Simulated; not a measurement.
# F6PdCs2, r2SCANh: a self-consistent calculation at fixed positions

Program: an electronic-structure code (development build), plane waves with its own PAW datasets. The cell is strained, with displaced atoms. It was generated, and needn't be a real material.

## Input

Lengths are in Å, energies in eV and positions fractional. Keys for the starting density, mixing and convergence are left out.

```yaml
crystal:
  lattice:
    - [-0.018995, 4.457123, 4.477596]
    - [4.391817, 0.034714, 4.423888]
    - [4.461874, 4.473472, -0.035344]
  atoms:
    - { symbol: F, position: [0.784967, 0.209281, 0.195482] }
    - { symbol: F, position: [0.220923, 0.776668, 0.230256] }
    - { symbol: F, position: [0.235331, 0.761698, 0.808244] }
    - { symbol: F, position: [0.790654, 0.203589, 0.806789] }
    - { symbol: F, position: [0.2245, 0.205875, 0.783674] }
    - { symbol: F, position: [0.772992, 0.794301, 0.22665] }
    - { symbol: Pd, position: [0.981162, 3.7e-05, 0.998066] }
    - { symbol: Cs, position: [0.254867, 0.239701, 0.23759] }
    - { symbol: Cs, position: [0.744238, 0.745305, 0.776993] }
kpoints:
  mp_grid: { grid: [2, 2, 2], shift: [0, 0, 0] }
magnetization:
  spin_polarized: false
scf:
  occupations: { method: cold, width: 0.0177 }
hamiltonian:
  pseudopotentials: { kind: paw }
  xc: r2scanh
basis:
  ecutwfc: 500
```

## Result

The hybrid ran on the mesh above. Its free energy and density were then corrected to a 4×4×4 mesh, by adding the change that an r2SCAN run showed between the two meshes.

- Free energy: -23217.0959 eV per cell, -2579.6773 eV per atom (its zero depends on the PAW datasets)
- Valence electrons: 78
- k-points at the start of the run: 8
- Spin: not polarised

Electrons near each atom are the smooth valence density's integral over a sphere (radii in Å: F 0.96, Pd 1.40, Cs 1.40). The spheres may overlap, only waves up to 11 Å⁻¹ are summed, and the values aren't ionic charges.

| Atom | Electrons |
|---|---|
| F 1 | 6.79 |
| F 2 | 6.68 |
| F 3 | 6.73 |
| F 4 | 6.88 |
| F 5 | 6.69 |
| F 6 | 6.75 |
| Pd 7 | 18.70 |
| Cs 8 | 6.69 |
| Cs 9 | 6.69 |

Long-wave Fourier components of the smooth valence density, as its integral over the cell times exp(-iG·r), in electrons:

| h k l | d, Å | Re | Im |
|---|---|---|---|
| 0 0 1 | 5.186 | 26.3 | -0.42 |
| 1 0 0 | 5.161 | 21.2 | 1.33 |
| 1 1 1 | 5.132 | 24.3 | 1.52 |
| 0 1 0 | 5.078 | 23.6 | 0.49 |
| 1 1 0 | 4.468 | 17.4 | 1.73 |
| 1 0 1 | 4.448 | 17.4 | 2.75 |
| 0 1 1 | 4.436 | 18.0 | -1.82 |
| 1 0 -1 | 3.180 | 9.02 | 2.55 |
| 1 1 2 | 3.159 | 10.9 | 2.78 |
| 2 1 1 | 3.159 | 8.48 | 3.85 |
| 0 1 -1 | 3.145 | 9.19 | -0.50 |
| 1 -1 0 | 3.123 | 8.51 | 3.81 |
| 1 2 1 | 3.117 | 9.77 | 0.72 |
| 2 1 0 | 2.707 | 8.27 | 2.26 |

This state isn't known to be the ground state.
